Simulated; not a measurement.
# Nb3O3CdCo3N, a composed functional +U: a self-consistent calculation at fixed positions

Program: an electronic-structure code (development build), plane waves with its own PAW datasets. The cell is a stack of two films. It was generated, and needn't be a real material.

## Input

Lengths are in Å, energies in eV and positions fractional. Keys for the starting density, mixing and convergence are left out.

```yaml
crystal:
  lattice:
    - [4.197839, -0.054572, -0.012553]
    - [-0.054572, 4.131482, -0.054936]
    - [-0.025885, -0.113279, 8.482377]
  atoms:
    - { symbol: Nb, position: [0.615433, 0.672784, 0.424555], spin: 1.0 }
    - { symbol: Nb, position: [0.069335, 0.188696, 0.414112], spin: 1.0 }
    - { symbol: Nb, position: [0.110084, 0.613324, 0.127485], spin: 1.0 }
    - { symbol: O, position: [0.628271, 0.661323, 0.160217] }
    - { symbol: O, position: [0.603027, 0.153202, 0.409656] }
    - { symbol: O, position: [0.120402, 0.113693, 0.116563] }
    - { symbol: Cd, position: [0.759558, 0.212206, 0.701397] }
    - { symbol: Co, position: [0.355315, 0.628184, 0.65981], spin: 3.0 }
    - { symbol: Co, position: [0.844703, 0.596522, 0.866092], spin: 3.0 }
    - { symbol: Co, position: [0.30746, 0.15583, 0.869898], spin: 3.0 }
    - { symbol: "N", position: [0.35387, 0.660541, 0.858778] }
kpoints:
  mp_grid: { grid: [4, 4, 2], shift: [0.0, 0.5, 0.0] }
magnetization:
  spin_polarized: true
scf:
  occupations: { method: fermi_dirac }
  lower_state_search: full
hamiltonian:
  pseudopotentials: { kind: paw }
  xc: { exchange: r2scan, correlation: pbe }
  hubbard:
    projectors: all-electron-ortho-atomic
    sites:
      - { species: Co, l: d, u_eff: 3.61 }
      - { species: Nb, l: d, u_eff: 3.67 }
basis:
  ecutwfc: 500
```

## Result

- Free energy: -39422.3128 eV per cell, -3583.8466 eV per atom (its zero depends on the PAW datasets)
- Energy extrapolated to zero smearing: -39422.2832 eV per cell
- Valence electrons: 133
- k-points at the start of the run: 16
- Spin: collinear
- Total spin moment of the cell: about 1.0 μB

Electrons near each atom are the smooth valence density's integral over a sphere (radii in Å: Nb 1.40, O 0.95, Cd 1.40, Co 1.39, N 1.02). The spheres may overlap, only waves up to 11 Å⁻¹ are summed, and the values aren't ionic charges. The spin moments are the program's own, from other spheres that don't overlap.

| Atom | Electrons | Spin moment, μB |
|---|---|---|
| Nb 1 | 11.65 | -0.79 |
| Nb 2 | 11.54 | 0.97 |
| Nb 3 | 11.38 | -0.65 |
| O 4 | 5.74 | 0.07 |
| O 5 | 5.95 | 0.02 |
| O 6 | 5.75 | 0.03 |
| Cd 7 | 19.31 | 0.02 |
| Co 8 | 17.51 | 1.51 |
| Co 9 | 17.01 | 1.65 |
| Co 10 | 16.63 | -1.83 |
| N 11 | 5.10 | -0.04 |

Long-wave Fourier components of the smooth valence density, as its integral over the cell times exp(-iG·r), in electrons:

| h k l | d, Å | Re | Im |
|---|---|---|---|
| 0 0 1 | 8.480 | 0.65 | 27.6 |
| 0 0 2 | 4.240 | -12.8 | 11.6 |
| 1 0 0 | 4.197 | -2.99 | -0.33 |
| 0 1 0 | 4.129 | -15.6 | -3.22 |
| 1 0 -1 | 3.771 | 14.9 | -1.55 |
| 0 1 -1 | 3.752 | -12.1 | 12.0 |
| 1 0 1 | 3.752 | 9.47 | -19.3 |
| 0 1 1 | 3.674 | 4.08 | -0.88 |
| 0 1 -2 | 2.999 | -5.85 | -3.47 |
| 1 0 -2 | 2.993 | 7.71 | -5.69 |
| 1 -1 0 | 2.983 | 0.64 | 2.96 |
| 1 0 2 | 2.973 | -2.52 | -5.98 |
| 0 1 2 | 2.919 | 13.9 | 9.67 |
| 1 1 0 | 2.905 | 1.51 | -14.7 |

This state isn't known to be the ground state.
